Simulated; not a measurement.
# HfF6Rb2, PBE: a self-consistent calculation at fixed positions

Program: an electronic-structure code (development build), plane waves with its own PAW datasets. The cell is strained, with displaced atoms. It was generated, and needn't be a real material.

## Input

Lengths are in Å, energies in eV and positions fractional. Keys for the starting density, mixing and convergence are left out.

```yaml
crystal:
  lattice:
    - [5.947088, -0.003025, -0.016091]
    - [-2.976164, 5.269446, -0.005513]
    - [-0.012631, -0.01229, 4.599734]
  atoms:
    - { symbol: Hf, position: [0.017698, 0.026001, 0.995227] }
    - { symbol: F, position: [0.17844, 0.837721, 0.180557] }
    - { symbol: F, position: [0.167422, 0.352634, 0.203347] }
    - { symbol: F, position: [0.648025, 0.820112, 0.222645] }
    - { symbol: F, position: [0.860478, 0.171368, 0.811771] }
    - { symbol: F, position: [0.31345, 0.19691, 0.768327] }
    - { symbol: F, position: [0.828546, 0.6767, 0.786514] }
    - { symbol: Rb, position: [0.322966, 0.653039, 0.692897] }
    - { symbol: Rb, position: [0.696704, 0.34205, 0.304042] }
kpoints:
  mp_grid: { grid: [4, 4, 4], shift: [0.5, 0.5, 0.5] }
magnetization:
  spin_polarized: false
scf:
  occupations: { method: fermi_dirac }
  lower_state_search: "off"
hamiltonian:
  pseudopotentials: { kind: paw }
  xc: pbe
basis:
  ecutwfc: 420
```

## Result

- Free energy: -27118.5896 eV per cell, -3013.1766 eV per atom (its zero depends on the PAW datasets)
- Energy extrapolated to zero smearing: -27118.5896 eV per cell
- Valence electrons: 86
- k-points at the start of the run: 32
- Spin: not polarised

Electrons near each atom are the smooth valence density's integral over a sphere (radii in Å: Hf 1.40, F 0.96, Rb 1.40). The spheres may overlap, only waves up to 11 Å⁻¹ are summed, and the values aren't ionic charges.

| Atom | Electrons |
|---|---|
| Hf 1 | 25.11 |
| F 2 | 6.75 |
| F 3 | 6.77 |
| F 4 | 6.70 |
| F 5 | 6.89 |
| F 6 | 6.81 |
| F 7 | 6.73 |
| Rb 8 | 7.49 |
| Rb 9 | 7.47 |

Long-wave Fourier components of the smooth valence density, as its integral over the cell times exp(-iG·r), in electrons:

| h k l | d, Å | Re | Im |
|---|---|---|---|
| 0 1 0 | 5.268 | 18.8 | -3.32 |
| 1 -1 0 | 5.181 | 23.0 | 4.37 |
| 1 0 0 | 5.177 | 23.5 | -3.66 |
| 0 0 1 | 4.600 | 27.2 | 0.79 |
| 0 1 -1 | 3.474 | 19.0 | -3.29 |
| 0 1 1 | 3.456 | 24.7 | -2.36 |
| 1 0 -1 | 3.451 | 23.4 | -5.11 |
| 1 -1 -1 | 3.443 | 19.1 | -3.11 |
| 1 -1 1 | 3.436 | 22.4 | 6.37 |
| 1 0 1 | 3.426 | 22.6 | -0.36 |
| 1 -2 0 | 3.025 | 13.8 | 3.90 |
| 1 1 0 | 3.023 | 13.9 | -6.65 |
| 2 -1 0 | 2.974 | 15.1 | -1.68 |
| 0 2 0 | 2.634 | -4.52 | -3.25 |

This state isn't known to be the ground state.
